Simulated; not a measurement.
# Ga4ErV2, PBE: a self-consistent calculation at fixed positions

Program: an electronic-structure code (development build), plane waves with its own PAW datasets. The cell matches entry 1524857 of the Crystallography Open Database, at 1.018 times its volume per atom.

## Input

Lengths are in Å, energies in eV and positions fractional. Keys for the starting density, mixing and convergence are left out.

```yaml
crystal:
  lattice:
    - [0.0, 0.0, 5.2688]
    - [3.312493, -3.312493, 2.6344]
    - [3.312493, 3.312493, -2.6344]
  atoms:
    - { symbol: Ga, position: [0.302, 0.0, 0.604] }
    - { symbol: Ga, position: [0.302, 0.396, 0.0] }
    - { symbol: Ga, position: [0.698, 0.0, 0.396] }
    - { symbol: Ga, position: [0.698, 0.604, 0.0] }
    - { symbol: Er, position: [0.0, 0.0, 0.0] }
    - { symbol: V, position: [0.75, 0.5, 0.5] }
    - { symbol: V, position: [0.25, 0.5, 0.5] }
kpoints:
  mp_grid: { grid: [5, 4, 4], shift: [0.5, 0.5, 0.5] }
magnetization:
  spin_polarized: false
scf:
  occupations: { method: fermi_dirac }
  lower_state_search: "off"
hamiltonian:
  pseudopotentials: { kind: paw }
  xc: pbe
basis:
  ecutwfc: 420
```

## Result

- Free energy: -33045.5598 eV per cell, -4720.7943 eV per atom (its zero depends on the PAW datasets)
- Energy extrapolated to zero smearing: -33045.2176 eV per cell
- Valence electrons: 100
- k-points at the start of the run: 26
- Spin: not polarised

Electrons near each atom are the smooth valence density's integral over a sphere (radii in Å: Ga 1.40, Er 1.40, V 1.40). The spheres may overlap, only waves up to 11 Å⁻¹ are summed, and the values aren't ionic charges.

| Atom | Electrons |
|---|---|
| Ga 1 | 12.29 |
| Ga 2 | 12.29 |
| Ga 3 | 12.29 |
| Ga 4 | 12.29 |
| Er 5 | 20.15 |
| V 6 | 12.14 |
| V 7 | 12.14 |

Long-wave Fourier components of the smooth valence density, as its integral over the cell times exp(-iG·r), in electrons:

| h k l | d, Å | Re | Im |
|---|---|---|---|
| 0 0 1 | 4.685 | 1.27 | 0.00 |
| 0 1 0 | 4.685 | 1.27 | 0.00 |
| 1 0 0 | 4.124 | 3.78 | 0.00 |
| 1 0 -1 | 4.124 | 3.78 | 0.00 |
| 1 1 0 | 4.124 | 3.78 | 0.00 |
| 1 1 -1 | 4.124 | 3.78 | 0.00 |
| 0 1 1 | 3.312 | 2.87 | 0.00 |
| 0 1 -1 | 3.312 | 2.88 | 0.00 |
| 2 1 -1 | 2.634 | 32.2 | 0.00 |
| 1 0 1 | 2.583 | 21.5 | 0.00 |
| 1 0 -2 | 2.583 | 21.5 | 0.00 |
| 1 1 1 | 2.583 | 21.5 | 0.00 |
| 1 1 -2 | 2.583 | 21.5 | 0.00 |
| 1 2 0 | 2.583 | 21.5 | 0.00 |

This state isn't known to be the ground state.
